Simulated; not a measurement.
# Br6TeRb2, a composed functional: a self-consistent calculation at fixed positions

Program: an electronic-structure code (development build), plane waves with its own PAW datasets. The cell is a known structure type with other elements put in, at an estimated volume. It was generated, and needn't be a real material.

## Input

Lengths are in Å, energies in eV and positions fractional. Keys for the starting density, mixing and convergence are left out.

```yaml
crystal:
  lattice:
    - [0.0, 5.500802, 5.500802]
    - [5.500802, 0.0, 5.500802]
    - [5.500802, 5.500802, 0.0]
  atoms:
    - { symbol: Br, position: [0.7514, 0.2486, 0.2486] }
    - { symbol: Br, position: [0.2486, 0.7514, 0.2486] }
    - { symbol: Br, position: [0.2486, 0.7514, 0.7514] }
    - { symbol: Br, position: [0.7514, 0.2486, 0.7514] }
    - { symbol: Br, position: [0.2486, 0.2486, 0.7514] }
    - { symbol: Br, position: [0.7514, 0.7514, 0.2486] }
    - { symbol: Te, position: [0.0, 0.0, 0.0] }
    - { symbol: Rb, position: [0.25, 0.25, 0.25] }
    - { symbol: Rb, position: [0.75, 0.75, 0.75] }
kpoints:
  mp_grid: { grid: [2, 2, 2], shift: [0, 0, 0] }
magnetization:
  spin_polarized: false
scf:
  occupations: { method: fermi_dirac, width: 0.0197 }
hamiltonian:
  pseudopotentials: { kind: paw }
  xc:
    exchange: hjs_pbesol
    correlation: pbesol
    exx: { coeff: 0.291, omega: 0.201 }
basis:
  ecutwfc: 420
```

## Result

The hybrid ran on the mesh above. Its free energy and density were then corrected to a 3×3×3 mesh, by adding the change that a PBEsol run showed between the two meshes.

- Free energy: -29937.0461 eV per cell, -3326.3385 eV per atom (its zero depends on the PAW datasets)
- Valence electrons: 76
- k-points at the start of the run: 3
- Spin: not polarised

Electrons near each atom are the smooth valence density's integral over a sphere (radii in Å: Br 1.40, Te 1.40, Rb 1.40). The spheres may overlap, only waves up to 11 Å⁻¹ are summed, and the values aren't ionic charges.

| Atom | Electrons |
|---|---|
| Br 1 | 6.04 |
| Br 2 | 6.04 |
| Br 3 | 6.04 |
| Br 4 | 6.04 |
| Br 5 | 6.04 |
| Br 6 | 6.04 |
| Te 7 | 13.73 |
| Rb 8 | 7.42 |
| Rb 9 | 7.42 |

Long-wave Fourier components of the smooth valence density, as its integral over the cell times exp(-iG·r), in electrons:

| h k l | d, Å | Re | Im |
|---|---|---|---|
| 0 0 1 | 6.352 | 14.0 | 0.00 |
| 0 1 0 | 6.352 | 14.0 | 0.00 |
| 1 0 0 | 6.352 | 14.0 | 0.00 |
| 1 1 1 | 6.352 | 14.0 | 0.00 |
| 0 1 1 | 5.501 | 10.3 | 0.00 |
| 1 0 1 | 5.501 | 10.3 | 0.00 |
| 1 1 0 | 5.501 | 10.3 | 0.00 |
| 0 1 -1 | 3.890 | 13.4 | 0.00 |
| 1 0 -1 | 3.890 | 13.4 | 0.00 |
| 1 1 2 | 3.890 | 13.4 | 0.00 |
| 1 2 1 | 3.890 | 13.4 | 0.00 |
| 1 -1 0 | 3.890 | 13.4 | 0.00 |
| 2 1 1 | 3.890 | 13.4 | 0.00 |
| 0 1 2 | 3.317 | 9.87 | 0.00 |

This state isn't known to be the ground state.
